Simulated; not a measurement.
# Hg2In4S8Se, a composed functional: a self-consistent calculation at fixed positions

Program: an electronic-structure code (development build), plane waves with its own PAW datasets. The cell is a crystal's, with a point defect. It was generated, and needn't be a real material.

## Input

Lengths are in Å, energies in eV and positions fractional. Keys for the starting density, mixing and convergence are left out.

```yaml
crystal:
  lattice:
    - [0.065587, 5.3067, 5.192731]
    - [5.508534, 0.004654, 5.253665]
    - [5.599194, 5.458294, -0.086006]
  atoms:
    - { symbol: Hg, position: [0.995142, 0.008143, 0.999519] }
    - { symbol: Hg, position: [0.248353, 0.254192, 0.24858] }
    - { symbol: In, position: [0.6302, 0.619014, 0.625061] }
    - { symbol: In, position: [0.127154, 0.633288, 0.629788] }
    - { symbol: In, position: [0.617428, 0.612227, 0.131479] }
    - { symbol: In, position: [0.624797, 0.113299, 0.638029] }
    - { symbol: S, position: [0.398395, 0.378004, 0.38972] }
    - { symbol: S, position: [0.416943, 0.858917, 0.857875] }
    - { symbol: S, position: [0.382881, 0.38946, 0.83432] }
    - { symbol: S, position: [0.859615, 0.419485, 0.859071] }
    - { symbol: S, position: [0.831455, 0.391652, 0.383578] }
    - { symbol: S, position: [0.85985, 0.864066, 0.858837] }
    - { symbol: S, position: [0.383012, 0.830407, 0.393192] }
    - { symbol: S, position: [0.868888, 0.854083, 0.415298] }
    - { symbol: Se, position: [0.418343, 0.023126, 0.53196] }
kpoints:
  mp_grid: { grid: [3, 3, 3], shift: [0.0, 0.0, 0.0] }
magnetization:
  spin_polarized: false
scf:
  occupations: { method: fermi_dirac }
  lower_state_search: "off"
hamiltonian:
  pseudopotentials: { kind: paw }
  xc: { exchange: { rpbe: 0.61, b88: 0.39 }, correlation: pbe }
basis:
  ecutwfc: 420
```

## Result

- Free energy: -62838.3582 eV per cell, -4189.2239 eV per atom (its zero depends on the PAW datasets)
- Energy extrapolated to zero smearing: -62838.2968 eV per cell
- Valence electrons: 156
- k-points at the start of the run: 14
- Spin: not polarised

Electrons near each atom are the smooth valence density's integral over a sphere (radii in Å: Hg 1.40, In 1.40, S 1.32, Se 1.40). The spheres may overlap, only waves up to 11 Å⁻¹ are summed, and the values aren't ionic charges.

| Atom | Electrons |
|---|---|
| Hg 1 | 18.55 |
| Hg 2 | 18.69 |
| In 3 | 11.67 |
| In 4 | 11.64 |
| In 5 | 11.62 |
| In 6 | 11.69 |
| S 7 | 5.57 |
| S 8 | 5.64 |
| S 9 | 5.42 |
| S 10 | 5.44 |
| S 11 | 5.42 |
| S 12 | 5.43 |
| S 13 | 5.53 |
| S 14 | 5.43 |
| Se 15 | 15.72 |

Long-wave Fourier components of the smooth valence density, as its integral over the cell times exp(-iG·r), in electrons:

| h k l | d, Å | Re | Im |
|---|---|---|---|
| 0 0 1 | 6.345 | -15.3 | 5.26 |
| 0 1 0 | 6.209 | 12.0 | -1.16 |
| 1 1 1 | 6.208 | 12.4 | 0.41 |
| 1 0 0 | 6.112 | -14.0 | -5.12 |
| 0 1 1 | 5.519 | -14.4 | 4.23 |
| 1 0 1 | 5.377 | 12.7 | 4.63 |
| 1 1 0 | 5.265 | -11.5 | -4.91 |
| 1 1 2 | 3.908 | 18.0 | -1.86 |
| 1 0 -1 | 3.817 | 39.4 | 8.18 |
| 0 1 -1 | 3.815 | 18.1 | -4.59 |
| 1 2 1 | 3.802 | 42.4 | -1.87 |
| 1 -1 0 | 3.798 | 20.5 | -7.18 |
| 2 1 1 | 3.711 | 20.5 | -4.82 |
| 0 1 2 | 3.345 | 34.4 | 17.7 |

This state isn't known to be the ground state.
